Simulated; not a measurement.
# Cu2S2, r2SCAN50: a self-consistent calculation at fixed positions

Program: an electronic-structure code (development build), plane waves with its own PAW datasets. The cell is a known structure type with other elements put in, at an estimated volume. It was generated, and needn't be a real material.

## Input

Lengths are in Å, energies in eV and positions fractional. Keys for the starting density, mixing and convergence are left out.

```yaml
crystal:
  lattice:
    - [2.7655108, 2.01914342, 0.0]
    - [2.7655108, -2.01914342, 0.0]
    - [1.02847793, 0.0, -5.96420104]
  atoms:
    - { symbol: Cu, position: [0.5, 0.0, 0.0], spin: 1.0 }
    - { symbol: Cu, position: [0.0, 0.5, 0.5], spin: -1.0 }
    - { symbol: S, position: [0.417, 0.583, 0.75] }
    - { symbol: S, position: [0.583, 0.417, 0.25] }
kpoints:
  mp_grid: { grid: [6, 6, 3], shift: [0, 0, 0] }
magnetization:
  spin_polarized: true
scf:
  occupations: { method: fermi_dirac, width: 0.0904 }
hamiltonian:
  pseudopotentials: { kind: paw }
  xc: r2scan50
basis:
  ecutwfc: 500
```

## Result

- Free energy: -15066.0957 eV per cell, -3766.5239 eV per atom (its zero depends on the PAW datasets)
- Energy extrapolated to zero smearing: -15066.0957 eV per cell
- Valence electrons: 50
- k-points at the start of the run: 56
- Spin: collinear
- Total spin moment of the cell: about 0.0 μB

Electrons near each atom are the smooth valence density's integral over a sphere (radii in Å: Cu 1.40, S 1.32). The spheres may overlap, only waves up to 11 Å⁻¹ are summed, and the values aren't ionic charges. The spin moments are the program's own, from other spheres that don't overlap.

| Atom | Electrons | Spin moment, μB |
|---|---|---|
| Cu 1 | 18.56 | 0.66 |
| Cu 2 | 18.56 | -0.66 |
| S 3 | 5.53 | 0.00 |
| S 4 | 5.53 | 0.00 |

Long-wave Fourier components of the smooth valence density, as its integral over the cell times exp(-iG·r), in electrons:

| h k l | d, Å | Re | Im |
|---|---|---|---|
| 0 1 0 | 3.245 | -5.25 | 0.00 |
| 1 0 0 | 3.245 | -5.25 | 0.00 |
| 0 0 2 | 2.982 | 23.5 | 0.00 |
| 0 1 1 | 2.980 | 26.3 | 0.00 |
| 1 0 1 | 2.980 | -26.3 | 0.00 |
| 0 1 -1 | 2.736 | 30.0 | 0.00 |
| 1 0 -1 | 2.736 | -30.0 | 0.00 |
| 1 1 0 | 2.725 | -23.3 | 0.00 |
| 0 1 2 | 2.316 | 2.53 | 0.00 |
| 1 0 2 | 2.316 | 2.53 | 0.00 |
| 1 1 2 | 2.207 | -26.9 | 0.00 |
| 0 1 -2 | 2.093 | 1.60 | 0.00 |
| 1 0 -2 | 2.093 | 1.60 | 0.00 |
| 1 -1 0 | 2.019 | -22.2 | 0.00 |

This state isn't known to be the ground state.
